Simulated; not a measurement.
# Ba3MgNb2O9, a composed functional: a self-consistent calculation at fixed positions

Program: an electronic-structure code (development build), plane waves with its own PAW datasets. The cell is a slab in vacuum. It was generated, and needn't be a real material.

## Input

Lengths are in Å, energies in eV and positions fractional. Keys for the starting density, mixing and convergence are left out.

```yaml
crystal:
  lattice:
    - [5.584584, 0.0, 0.0]
    - [-2.59003, -5.029767, 0.0]
    - [0.0, 0.0, 16.050987]
  atoms:
    - { symbol: Ba, position: [0.645592, 0.305202, 0.332374] }
    - { symbol: Ba, position: [0.339343, 0.654373, 0.1816] }
    - { symbol: Ba, position: [0.994272, 0.999741, 0.037901] }
    - { symbol: Mg, position: [0.981675, 0.998518, 0.264573] }
    - { symbol: Nb, position: [0.650149, 0.335693, 0.112947] }
    - { symbol: Nb, position: [0.303487, 0.641919, 0.404547] }
    - { symbol: O, position: [0.988772, 0.481002, 0.034652] }
    - { symbol: O, position: [0.488914, 0.986919, 0.042614] }
    - { symbol: O, position: [0.509982, 0.496866, 0.037676] }
    - { symbol: O, position: [0.321833, 0.157226, 0.182462] }
    - { symbol: O, position: [0.813603, 0.654445, 0.190838] }
    - { symbol: O, position: [0.817026, 0.161387, 0.188091] }
    - { symbol: O, position: [0.155077, 0.3154, 0.338158] }
    - { symbol: O, position: [0.636002, 0.801796, 0.338657] }
    - { symbol: O, position: [0.138231, 0.780854, 0.335219] }
kpoints:
  mp_grid: { grid: [4, 4, 1], shift: [0.5, 0.0, 0.0] }
magnetization:
  spin_polarized: false
scf:
  occupations: { method: fermi_dirac }
  lower_state_search: "off"
hamiltonian:
  pseudopotentials: { kind: paw }
  xc: { exchange: { pbe: 0.8, b88: 0.2 }, correlation: pbe }
basis:
  ecutwfc: 420
```

## Result

- Free energy: -34017.4213 eV per cell, -2267.8281 eV per atom (its zero depends on the PAW datasets)
- Energy extrapolated to zero smearing: -34017.2504 eV per cell
- Valence electrons: 120
- k-points at the start of the run: 8
- Spin: not polarised

Electrons near each atom are the smooth valence density's integral over a sphere (radii in Å: Ba 1.40, Mg 1.40, Nb 1.40, O 0.95). The spheres may overlap, only waves up to 11 Å⁻¹ are summed, and the values aren't ionic charges.

| Atom | Electrons |
|---|---|
| Ba 1 | 7.40 |
| Ba 2 | 7.43 |
| Ba 3 | 7.36 |
| Mg 4 | 9.73 |
| Nb 5 | 12.02 |
| Nb 6 | 11.84 |
| O 7 | 5.49 |
| O 8 | 5.52 |
| O 9 | 5.61 |
| O 10 | 5.71 |
| O 11 | 5.69 |
| O 12 | 5.71 |
| O 13 | 5.67 |
| O 14 | 5.65 |
| O 15 | 5.70 |

Long-wave Fourier components of the smooth valence density, as its integral over the cell times exp(-iG·r), in electrons:

| h k l | d, Å | Re | Im |
|---|---|---|---|
| 0 0 1 | 16.051 | 22.0 | -80.3 |
| 0 0 2 | 8.025 | -10.4 | -7.20 |
| 0 0 3 | 5.350 | 18.4 | -18.3 |
| 0 1 0 | 5.030 | -4.21 | -0.83 |
| 1 0 0 | 4.965 | -1.97 | 0.39 |
| 0 1 1 | 4.800 | 0.42 | -12.8 |
| 0 1 -1 | 4.800 | 2.55 | -12.2 |
| 1 -1 0 | 4.798 | -0.71 | 1.23 |
| 1 0 1 | 4.743 | -0.77 | 12.1 |
| 1 0 -1 | 4.743 | -3.69 | 14.2 |
| 1 -1 1 | 4.598 | 1.69 | -15.4 |
| 1 -1 -1 | 4.598 | 1.00 | -10.3 |
| 0 1 2 | 4.262 | -23.9 | 0.37 |
| 0 1 -2 | 4.262 | 4.76 | 1.98 |

This state isn't known to be the ground state.
